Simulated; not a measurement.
# AuP2Si4Al6, PBE: a self-consistent calculation at fixed positions

Program: an electronic-structure code (development build), plane waves with its own PAW datasets. The cell is a known structure type with other elements put in, then strained and with its atoms displaced. It was generated, and needn't be a real material.

## Input

Lengths are in Å, energies in eV and positions fractional. Keys for the starting density, mixing and convergence are left out.

```yaml
crystal:
  lattice:
    - [3.986097, 0.000152, 0.001281]
    - [-1.992917, 3.451166, -0.000556]
    - [-1.98783, 1.150731, 16.097839]
  atoms:
    - { symbol: Au, position: [0.106738, 0.069111, 0.003853] }
    - { symbol: P, position: [0.468004, 0.617123, 0.309709] }
    - { symbol: P, position: [0.591281, 0.384426, 0.704832] }
    - { symbol: Si, position: [0.055738, 0.781896, 0.407066] }
    - { symbol: Si, position: [0.933418, 0.174772, 0.589851] }
    - { symbol: Si, position: [0.788799, 0.28799, 0.184856] }
    - { symbol: Si, position: [0.202015, 0.741495, 0.808846] }
    - { symbol: Al, position: [0.791908, 0.207264, 0.432772] }
    - { symbol: Al, position: [0.165657, 0.750333, 0.570522] }
    - { symbol: Al, position: [0.643641, 0.231247, 0.054434] }
    - { symbol: Al, position: [0.216924, 0.58867, 0.954769] }
    - { symbol: Al, position: [0.075956, 0.94006, 0.166779] }
    - { symbol: Al, position: [0.896463, 0.946481, 0.853981] }
kpoints:
  mp_grid: { grid: [5, 5, 2], shift: [0.0, 0.0, 0.5] }
magnetization:
  spin_polarized: false
scf:
  occupations: { method: fermi_dirac }
  lower_state_search: "off"
hamiltonian:
  pseudopotentials: { kind: paw }
  xc: pbe
basis:
  ecutwfc: 420
```

## Result

- Free energy: -20416.3114 eV per cell, -1570.4855 eV per atom (its zero depends on the PAW datasets)
- Energy extrapolated to zero smearing: -20416.2252 eV per cell
- Valence electrons: 63
- k-points at the start of the run: 25
- Spin: not polarised

Electrons near each atom are the smooth valence density's integral over a sphere (radii in Å: Au 1.40, P 1.39, Si 1.40, Al 1.40). The spheres may overlap, only waves up to 11 Å⁻¹ are summed, and the values aren't ionic charges.

| Atom | Electrons |
|---|---|
| Au 1 | 18.79 |
| P 2 | 4.17 |
| P 3 | 4.12 |
| Si 4 | 3.67 |
| Si 5 | 3.64 |
| Si 6 | 3.79 |
| Si 7 | 3.65 |
| Al 8 | 2.53 |
| Al 9 | 2.52 |
| Al 10 | 3.54 |
| Al 11 | 3.56 |
| Al 12 | 2.51 |
| Al 13 | 2.61 |

Long-wave Fourier components of the smooth valence density, as its integral over the cell times exp(-iG·r), in electrons:

| h k l | d, Å | Re | Im |
|---|---|---|---|
| 0 0 1 | 16.098 | 15.4 | -0.62 |
| 0 0 2 | 8.049 | 13.9 | -0.43 |
| 0 0 3 | 5.366 | 15.5 | -1.72 |
| 0 0 4 | 4.025 | 11.7 | -1.37 |
| 1 0 0 | 3.443 | 11.6 | -7.20 |
| 1 -1 -1 | 3.443 | 10.1 | -2.83 |
| 0 1 0 | 3.442 | 10.0 | -5.25 |
| 1 -1 0 | 3.417 | 9.92 | -3.99 |
| 1 0 -1 | 3.417 | 8.49 | -8.71 |
| 0 1 1 | 3.417 | 12.3 | -6.07 |
| 1 0 1 | 3.320 | 9.74 | -8.04 |
| 1 -1 -2 | 3.318 | 11.9 | -2.03 |
| 0 1 -1 | 3.318 | 11.4 | -5.53 |
| 1 -1 1 | 3.251 | 12.9 | -3.66 |

This state isn't known to be the ground state.
